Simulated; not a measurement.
# AuTmSn, r2SCAN: a self-consistent calculation at fixed positions

Program: an electronic-structure code (development build), plane waves with its own PAW datasets. The cell is strained, with displaced atoms. It was generated, and needn't be a real material.

## Input

Lengths are in Å, energies in eV and positions fractional. Keys for the starting density, mixing and convergence are left out.

```yaml
crystal:
  lattice:
    - [-0.001368, 3.217969, 3.204353]
    - [3.215898, -0.005737, 3.208722]
    - [3.209552, 3.215992, 0.00061]
  atoms:
    - { symbol: Au, position: [0.249182, 0.233723, 0.228188] }
    - { symbol: Tm, position: [0.484313, 0.536483, 0.397495] }
    - { symbol: Sn, position: [0.981777, 0.040838, 0.963513] }
kpoints:
  mp_grid: { grid: [5, 5, 5], shift: [0.5, 0.5, 0.0] }
magnetization:
  spin_polarized: false
scf:
  occupations: { method: fermi_dirac }
  lower_state_search: standard
hamiltonian:
  pseudopotentials: { kind: paw }
  xc: r2scan
basis:
  ecutwfc: 500
```

## Result

- Free energy: -32125.6652 eV per cell, -10708.5551 eV per atom (its zero depends on the PAW datasets)
- Energy extrapolated to zero smearing: -32125.4969 eV per cell
- Valence electrons: 56
- k-points at the start of the run: 63
- Spin: not polarised

Electrons near each atom are the smooth valence density's integral over a sphere (radii in Å: Au 1.40, Tm 1.40, Sn 1.40). The spheres may overlap, only waves up to 11 Å⁻¹ are summed, and the values aren't ionic charges.

| Atom | Electrons |
|---|---|
| Au 1 | 18.25 |
| Tm 2 | 21.05 |
| Sn 3 | 12.47 |

Long-wave Fourier components of the smooth valence density, as its integral over the cell times exp(-iG·r), in electrons:

| h k l | d, Å | Re | Im |
|---|---|---|---|
| 0 1 0 | 3.717 | -6.38 | -12.1 |
| 1 0 0 | 3.710 | -7.86 | -14.4 |
| 1 1 1 | 3.708 | -9.01 | 5.55 |
| 0 0 1 | 3.707 | -2.83 | -22.0 |
| 1 0 1 | 3.220 | 7.93 | 12.2 |
| 0 1 1 | 3.213 | 11.6 | 3.42 |
| 1 1 0 | 3.206 | 12.5 | -4.68 |
| 1 -1 0 | 2.277 | 26.6 | 5.57 |
| 0 1 -1 | 2.273 | 22.3 | -13.1 |
| 1 1 2 | 2.272 | 18.9 | 17.0 |
| 1 2 1 | 2.271 | 26.5 | 5.52 |
| 2 1 1 | 2.271 | 24.9 | 10.8 |
| 1 0 -1 | 2.268 | 25.6 | -8.59 |
| 1 -1 1 | 1.943 | -2.06 | -13.1 |

This state isn't known to be the ground state.
